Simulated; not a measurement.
# Th2Mg4, a composed functional: a self-consistent calculation at fixed positions

Program: an electronic-structure code (development build), plane waves with its own PAW datasets. The cell matches entry 2310956 of the Crystallography Open Database, at 0.974 times its volume per atom.

## Input

Lengths are in Å, energies in eV and positions fractional. Keys for the starting density, mixing and convergence are left out.

```yaml
crystal:
  lattice:
    - [0.0, 4.247692, 4.247692]
    - [4.247692, 0.0, 4.247692]
    - [4.247692, 4.247692, 0.0]
  atoms:
    - { symbol: Th, position: [0.0, 0.0, 0.0] }
    - { symbol: Th, position: [0.25, 0.25, 0.25] }
    - { symbol: Mg, position: [0.625, 0.625, 0.625] }
    - { symbol: Mg, position: [0.125, 0.625, 0.625] }
    - { symbol: Mg, position: [0.625, 0.625, 0.125] }
    - { symbol: Mg, position: [0.625, 0.125, 0.625] }
kpoints:
  mp_grid: { grid: [2, 2, 2], shift: [0, 0, 0] }
magnetization:
  spin_polarized: false
scf:
  occupations: { method: fermi_dirac }
hamiltonian:
  pseudopotentials: { kind: paw }
  xc:
    exchange: hjs_pbesol
    correlation: pbesol
    exx: { coeff: 0.277, omega: 0.28 }
basis:
  ecutwfc: 420
```

## Result

The hybrid ran on the mesh above. Its free energy and density were then corrected to a 4×4×4 mesh, by adding the change that a PBEsol run showed between the two meshes.

- Free energy: -33882.4144 eV per cell, -5647.0691 eV per atom (its zero depends on the PAW datasets)
- Valence electrons: 64
- k-points at the start of the run: 3
- Spin: not polarised

Electrons near each atom are the smooth valence density's integral over a sphere (radii in Å: Th 1.40, Mg 1.40). The spheres may overlap, only waves up to 11 Å⁻¹ are summed, and the values aren't ionic charges.

| Atom | Electrons |
|---|---|
| Th 1 | 8.44 |
| Th 2 | 8.44 |
| Mg 3 | 9.00 |
| Mg 4 | 9.00 |
| Mg 5 | 9.00 |
| Mg 6 | 9.00 |

Long-wave Fourier components of the smooth valence density, as its integral over the cell times exp(-iG·r), in electrons:

| h k l | d, Å | Re | Im |
|---|---|---|---|
| 0 0 1 | 4.905 | -4.56 | 4.56 |
| 0 1 0 | 4.905 | -4.56 | 4.56 |
| 1 0 0 | 4.905 | -4.56 | 4.56 |
| 1 1 1 | 4.905 | -4.56 | -4.56 |
| 0 1 -1 | 3.004 | 7.27 | 0.00 |
| 1 0 -1 | 3.004 | 7.27 | 0.00 |
| 1 1 2 | 3.004 | 7.27 | 0.00 |
| 1 2 1 | 3.004 | 7.27 | 0.00 |
| 1 -1 0 | 3.004 | 7.27 | 0.00 |
| 2 1 1 | 3.004 | 7.27 | 0.00 |
| 0 1 2 | 2.562 | 11.8 | 11.8 |
| 0 2 1 | 2.562 | 11.8 | 11.8 |
| 1 0 2 | 2.562 | 11.8 | 11.8 |
| 1 1 -1 | 2.562 | 11.8 | -11.8 |

This state isn't known to be the ground state.
